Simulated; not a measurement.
# Zn6Hg2, a composed functional: a self-consistent calculation at fixed positions

Program: an electronic-structure code (development build), plane waves with its own PAW datasets. The cell is a known structure type with other elements put in, at an estimated volume. It was generated, and needn't be a real material.

## Input

Lengths are in Å, energies in eV and positions fractional. Keys for the starting density, mixing and convergence are left out.

```yaml
crystal:
  lattice:
    - [2.421014, 4.193317, 0.0]
    - [-2.421014, 4.193317, 0.0]
    - [0.0, 0.0, 8.592908]
  atoms:
    - { symbol: Zn, position: [0.3333, 0.3334, 0.56] }
    - { symbol: Zn, position: [0.6666, 0.6667, 0.06] }
    - { symbol: Zn, position: [0.3333, 0.3334, 0.94] }
    - { symbol: Zn, position: [0.6667, 0.6667, 0.44] }
    - { symbol: Hg, position: [0.3333, 0.3334, 0.25] }
    - { symbol: Hg, position: [0.6666, 0.6667, 0.75] }
    - { symbol: Zn, position: [0.0, 0.0, 0.25] }
    - { symbol: Zn, position: [0.0, 0.0, 0.75] }
kpoints:
  mp_grid: { grid: [4, 4, 2], shift: [0.0, 0.0, 0.5] }
magnetization:
  spin_polarized: false
scf:
  occupations: { method: fermi_dirac }
  lower_state_search: "off"
hamiltonian:
  pseudopotentials: { kind: paw }
  xc: { exchange: rpbe, correlation: lyp }
basis:
  ecutwfc: 420
```

## Result

- Free energy: -47573.3961 eV per cell, -5946.6745 eV per atom (its zero depends on the PAW datasets)
- Energy extrapolated to zero smearing: -47573.3081 eV per cell
- Valence electrons: 112
- k-points at the start of the run: 16
- Spin: not polarised

Electrons near each atom are the smooth valence density's integral over a sphere (radii in Å: Zn 1.40, Hg 1.40). The spheres may overlap, only waves up to 11 Å⁻¹ are summed, and the values aren't ionic charges.

| Atom | Electrons |
|---|---|
| Zn 1 | 11.00 |
| Zn 2 | 11.00 |
| Zn 3 | 11.00 |
| Zn 4 | 11.00 |
| Hg 5 | 18.65 |
| Hg 6 | 18.65 |
| Zn 7 | 11.08 |
| Zn 8 | 11.08 |

Long-wave Fourier components of the smooth valence density, as its integral over the cell times exp(-iG·r), in electrons:

| h k l | d, Å | Re | Im |
|---|---|---|---|
| 0 0 2 | 4.296 | -22.3 | 0.00 |
| 0 1 0 | 4.193 | -15.6 | 0.01 |
| 1 0 0 | 4.193 | -15.6 | -0.01 |
| 1 1 0 | 4.193 | -15.5 | 0.00 |
| 0 1 1 | 3.768 | -13.4 | 0.00 |
| 0 1 -1 | 3.768 | 13.4 | 0.00 |
| 1 0 1 | 3.768 | -13.4 | -0.01 |
| 1 0 -1 | 3.768 | 13.4 | 0.00 |
| 1 1 1 | 3.768 | 13.4 | 0.00 |
| 1 1 -1 | 3.768 | -13.4 | 0.00 |
| 0 1 2 | 3.001 | -16.7 | 0.00 |
| 0 1 -2 | 3.001 | -16.7 | 0.00 |
| 1 0 2 | 3.001 | -16.7 | 0.01 |
| 1 0 -2 | 3.001 | -16.7 | 0.00 |

This state isn't known to be the ground state.
